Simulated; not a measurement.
# P2K4Be, PBE: a self-consistent calculation at fixed positions

Program: an electronic-structure code (development build), plane waves with its own PAW datasets. The cell is strained, with displaced atoms. It was generated, and needn't be a real material.

## Input

Lengths are in Å, energies in eV and positions fractional. Keys for the starting density, mixing and convergence are left out.

```yaml
crystal:
  lattice:
    - [5.557619, -0.001484, -0.016596]
    - [-2.780095, 4.809834, 0.010171]
    - [-0.024023, -3.202815, 8.349037]
  atoms:
    - { symbol: P, position: [0.087539, 0.159704, 0.24352] }
    - { symbol: P, position: [0.941259, 0.84724, 0.760174] }
    - { symbol: K, position: [0.40687, 0.784453, 0.127648] }
    - { symbol: K, position: [0.606626, 0.246382, 0.868083] }
    - { symbol: K, position: [0.216103, 0.427889, 0.606827] }
    - { symbol: K, position: [0.818053, 0.620248, 0.389034] }
    - { symbol: Be, position: [0.97869, 0.995787, 0.978887] }
kpoints:
  mp_grid: { grid: [4, 4, 2], shift: [0.5, 0.0, 0.5] }
magnetization:
  spin_polarized: false
scf:
  occupations: { method: fermi_dirac }
  lower_state_search: "off"
hamiltonian:
  pseudopotentials: { kind: paw }
  xc: pbe
basis:
  ecutwfc: 420
```

## Result

- Free energy: -7757.5240 eV per cell, -1108.2177 eV per atom (its zero depends on the PAW datasets)
- Energy extrapolated to zero smearing: -7757.5238 eV per cell
- Valence electrons: 48
- k-points at the start of the run: 16
- Spin: not polarised

Electrons near each atom are the smooth valence density's integral over a sphere (radii in Å: P 1.39, K 1.40, Be 1.31). The spheres may overlap, only waves up to 11 Å⁻¹ are summed, and the values aren't ionic charges.

| Atom | Electrons |
|---|---|
| P 1 | 4.35 |
| P 2 | 4.58 |
| K 3 | 7.85 |
| K 4 | 7.85 |
| K 5 | 7.85 |
| K 6 | 7.85 |
| Be 7 | 2.17 |

Long-wave Fourier components of the smooth valence density, as its integral over the cell times exp(-iG·r), in electrons:

| h k l | d, Å | Re | Im |
|---|---|---|---|
| 0 0 1 | 8.350 | 0.76 | 0.14 |
| 1 -1 0 | 4.731 | 2.12 | -0.65 |
| 0 1 -1 | 4.722 | 2.56 | 0.14 |
| 1 0 0 | 4.720 | 1.01 | -0.40 |
| 1 0 -1 | 4.498 | -8.28 | 1.12 |
| 0 1 0 | 4.491 | -4.26 | 1.46 |
| 1 -1 1 | 4.484 | -5.17 | -0.58 |
| 0 0 2 | 4.175 | -3.81 | 0.52 |
| 1 -1 -1 | 3.826 | -9.11 | -0.31 |
| 0 1 -2 | 3.813 | -9.15 | 0.40 |
| 1 0 1 | 3.806 | -8.99 | 0.41 |
| 1 0 -2 | 3.478 | 15.1 | -1.89 |
| 0 1 1 | 3.471 | 17.2 | -2.01 |
| 1 -1 2 | 3.461 | 16.8 | 2.13 |

This state isn't known to be the ground state.
